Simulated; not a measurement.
# Lu2SeS3Rb2, a composed functional: a self-consistent calculation at fixed positions

Program: an electronic-structure code (development build), plane waves with its own PAW datasets. The cell is a crystal's, with a point defect. It was generated, and needn't be a real material.

## Input

Lengths are in Å, energies in eV and positions fractional. Keys for the starting density, mixing and convergence are left out.

```yaml
crystal:
  lattice:
    - [5.779926, 3.266055, 0.020896]
    - [-2.062197, 3.500843, 0.132328]
    - [-0.038499, -2.064663, 7.738956]
  atoms:
    - { symbol: Lu, position: [0.283453, 0.763768, 0.541869] }
    - { symbol: Lu, position: [0.745615, 0.31059, 0.490827] }
    - { symbol: Se, position: [0.12107, 0.375903, 0.669429] }
    - { symbol: S, position: [0.600643, 0.872458, 0.699755] }
    - { symbol: S, position: [0.377058, 0.159675, 0.304409] }
    - { symbol: S, position: [0.888977, 0.711688, 0.326233] }
    - { symbol: Rb, position: [0.956632, 0.978524, 0.995073] }
    - { symbol: Rb, position: [0.522488, 0.541964, 0.028513] }
kpoints:
  mp_grid: { grid: [3, 5, 3], shift: [0.5, 0.0, 0.0] }
magnetization:
  spin_polarized: false
scf:
  occupations: { method: cold, width: 0.0633 }
  lower_state_search: "off"
hamiltonian:
  pseudopotentials: { kind: paw }
  xc:
    exchange: { pbe: { weight: 1.0, kappa: 0.974, mu: 0.136 } }
    correlation: pbe
basis:
  ecutwfc: 420
```

## Result

- Free energy: -43766.3037 eV per cell, -5470.7880 eV per atom (its zero depends on the PAW datasets)
- Energy extrapolated to zero smearing: -43766.3037 eV per cell
- Valence electrons: 102
- k-points at the start of the run: 23
- Spin: not polarised

Electrons near each atom are the smooth valence density's integral over a sphere (radii in Å: Lu 1.40, Se 1.40, S 1.32, Rb 1.40). The spheres may overlap, only waves up to 11 Å⁻¹ are summed, and the values aren't ionic charges.

| Atom | Electrons |
|---|---|
| Lu 1 | 23.20 |
| Lu 2 | 22.88 |
| Se 3 | 15.35 |
| S 4 | 5.50 |
| S 5 | 5.32 |
| S 6 | 5.39 |
| Rb 7 | 7.49 |
| Rb 8 | 7.50 |

Long-wave Fourier components of the smooth valence density, as its integral over the cell times exp(-iG·r), in electrons:

| h k l | d, Å | Re | Im |
|---|---|---|---|
| 0 0 1 | 7.796 | -43.7 | 11.9 |
| 1 0 0 | 6.578 | 1.16 | -3.92 |
| 1 0 -1 | 5.396 | -11.7 | -0.34 |
| 1 0 1 | 4.726 | 12.5 | 10.3 |
| 0 1 0 | 3.989 | -10.7 | -2.06 |
| 0 0 2 | 3.898 | 31.6 | -16.6 |
| 0 1 -1 | 3.865 | 9.54 | 8.74 |
| 1 0 -2 | 3.569 | 11.7 | 9.38 |
| 1 -1 0 | 3.478 | -24.3 | 5.25 |
| 1 1 -1 | 3.369 | -20.0 | 15.8 |
| 1 1 0 | 3.348 | 22.6 | -9.75 |
| 0 1 1 | 3.303 | 8.25 | -0.44 |
| 1 -1 1 | 3.297 | 23.2 | -5.03 |
| 2 0 0 | 3.289 | -23.8 | -0.88 |

This state isn't known to be the ground state.
